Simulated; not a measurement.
# Rh2HoP2, a composed functional: a self-consistent calculation at fixed positions

Program: an electronic-structure code (development build), plane waves with its own PAW datasets. The cell is a known structure type with other elements put in, then strained and with its atoms displaced. It was generated, and needn't be a real material.

## Input

Lengths are in Å, energies in eV and positions fractional. Keys for the starting density, mixing and convergence are left out.

```yaml
crystal:
  lattice:
    - [-0.04956, 3.774337, -0.028423]
    - [3.906521, -0.04956, 0.007895]
    - [1.91893, 1.896771, -4.675136]
  atoms:
    - { symbol: Rh, position: [0.778988, 0.229028, 0.497457] }
    - { symbol: Rh, position: [0.255726, 0.76474, 0.519538] }
    - { symbol: Ho, position: [0.011314, 0.984191, 0.978] }
    - { symbol: P, position: [0.376015, 0.362131, 0.247335] }
    - { symbol: P, position: [0.624614, 0.649312, 0.749631] }
kpoints:
  mp_grid: { grid: [5, 5, 4], shift: [0.0, 0.5, 0.5] }
magnetization:
  spin_polarized: false
scf:
  occupations: { method: fermi_dirac }
  lower_state_search: "off"
hamiltonian:
  pseudopotentials: { kind: paw }
  xc:
    exchange: { pbe: { weight: 1.0, kappa: 1.144, mu: 0.1202 } }
    correlation: { pbe: { weight: 1.0, beta: 0.0695 } }
basis:
  ecutwfc: 420
```

## Result

- Free energy: -25324.6160 eV per cell, -5064.9232 eV per atom (its zero depends on the PAW datasets)
- Energy extrapolated to zero smearing: -25324.2849 eV per cell
- Valence electrons: 65
- k-points at the start of the run: 50
- Spin: not polarised

Electrons near each atom are the smooth valence density's integral over a sphere (radii in Å: Rh 1.40, Ho 1.40, P 1.39). The spheres may overlap, only waves up to 11 Å⁻¹ are summed, and the values aren't ionic charges.

| Atom | Electrons |
|---|---|
| Rh 1 | 17.20 |
| Rh 2 | 17.20 |
| Ho 3 | 19.23 |
| P 4 | 5.64 |
| P 5 | 5.93 |

Long-wave Fourier components of the smooth valence density, as its integral over the cell times exp(-iG·r), in electrons:

| h k l | d, Å | Re | Im |
|---|---|---|---|
| 0 0 1 | 4.665 | -10.6 | 3.85 |
| 0 1 0 | 3.607 | 14.9 | 1.70 |
| 0 1 1 | 3.598 | 6.47 | 3.86 |
| 1 0 1 | 3.516 | 11.6 | 1.00 |
| 1 0 0 | 3.480 | 13.4 | -1.25 |
| 1 -1 0 | 2.749 | -3.97 | 0.48 |
| 1 1 1 | 2.679 | -4.14 | 4.76 |
| 0 1 -1 | 2.437 | 12.3 | -0.58 |
| 0 1 2 | 2.428 | 16.2 | 3.80 |
| 1 0 2 | 2.417 | 11.4 | 2.61 |
| 1 -1 1 | 2.382 | 27.6 | -3.46 |
| 1 0 -1 | 2.382 | 9.85 | -2.22 |
| 1 -1 -1 | 2.355 | 26.9 | -4.62 |
| 0 0 2 | 2.332 | 25.1 | 1.22 |

This state isn't known to be the ground state.
